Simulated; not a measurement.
# Li2O8P2Ni2, r2SCAN: a self-consistent calculation at fixed positions

Program: an electronic-structure code (development build), plane waves with its own PAW datasets. The cell is strained, with displaced atoms. It was generated, and needn't be a real material.

## Input

Lengths are in Å, energies in eV and positions fractional. Keys for the starting density, mixing and convergence are left out.

```yaml
crystal:
  lattice:
    - [2.778521, 4.1034, 0.10021]
    - [2.713046, -4.060234, -0.050766]
    - [-0.056514, -0.113765, -6.224136]
  atoms:
    - { symbol: Li, position: [0.684795, 0.348546, 0.756685] }
    - { symbol: Li, position: [0.336585, 0.691048, 0.247842] }
    - { symbol: O, position: [0.285748, 0.754089, 0.944781] }
    - { symbol: O, position: [0.772817, 0.290505, 0.46018] }
    - { symbol: O, position: [0.765793, 0.226506, 0.035131] }
    - { symbol: O, position: [0.205276, 0.747596, 0.57459] }
    - { symbol: P, position: [0.362631, 0.620595, 0.773182] }
    - { symbol: P, position: [0.643912, 0.371808, 0.223495] }
    - { symbol: O, position: [0.669745, 0.753737, 0.77678] }
    - { symbol: O, position: [0.298526, 0.229187, 0.266444] }
    - { symbol: O, position: [0.729985, 0.709849, 0.23429] }
    - { symbol: O, position: [0.287945, 0.300704, 0.746039] }
    - { symbol: Ni, position: [0.046961, 0.016982, 0.988775] }
    - { symbol: Ni, position: [0.987933, 0.964966, 0.530362] }
kpoints:
  mp_grid: { grid: [4, 4, 3], shift: [0.5, 0.5, 0.5] }
magnetization:
  spin_polarized: false
scf:
  occupations: { method: cold, width: 0.0135 }
  lower_state_search: "off"
hamiltonian:
  pseudopotentials: { kind: paw }
  xc: r2scan
basis:
  ecutwfc: 500
```

## Result

- Free energy: -18169.5247 eV per cell, -1297.8232 eV per atom (its zero depends on the PAW datasets)
- Energy extrapolated to zero smearing: -18169.5247 eV per cell
- Valence electrons: 100
- k-points at the start of the run: 24
- Spin: not polarised

Electrons near each atom are the smooth valence density's integral over a sphere (radii in Å: Li 1.40, O 0.95, P 1.39, Ni 1.38). The spheres may overlap, only waves up to 11 Å⁻¹ are summed, and the values aren't ionic charges.

| Atom | Electrons |
|---|---|
| Li 1 | 3.83 |
| Li 2 | 3.31 |
| O 3 | 6.12 |
| O 4 | 5.75 |
| O 5 | 5.82 |
| O 6 | 5.87 |
| P 7 | 11.16 |
| P 8 | 8.30 |
| O 9 | 6.09 |
| O 10 | 5.80 |
| O 11 | 5.88 |
| O 12 | 6.01 |
| Ni 13 | 17.34 |
| Ni 14 | 17.51 |

Long-wave Fourier components of the smooth valence density, as its integral over the cell times exp(-iG·r), in electrons:

| h k l | d, Å | Re | Im |
|---|---|---|---|
| 0 0 1 | 6.220 | 2.57 | 6.16 |
| 1 0 0 | 4.588 | 20.1 | -3.17 |
| 0 1 0 | 4.523 | 21.7 | 2.31 |
| 1 -1 0 | 4.079 | 25.9 | -4.57 |
| 1 0 -1 | 3.756 | -10.4 | -6.08 |
| 0 1 1 | 3.668 | -4.54 | -0.15 |
| 0 1 -1 | 3.648 | 8.48 | -5.12 |
| 1 0 1 | 3.631 | 2.99 | -1.32 |
| 1 -1 -1 | 3.470 | 5.50 | 1.31 |
| 1 -1 1 | 3.356 | -4.36 | 5.88 |
| 0 0 2 | 3.110 | 16.1 | -2.26 |
| 1 1 0 | 2.745 | 30.9 | -3.83 |
| 1 0 -2 | 2.618 | 31.3 | 4.52 |
| 0 1 2 | 2.570 | 29.7 | -3.55 |

This state isn't known to be the ground state.
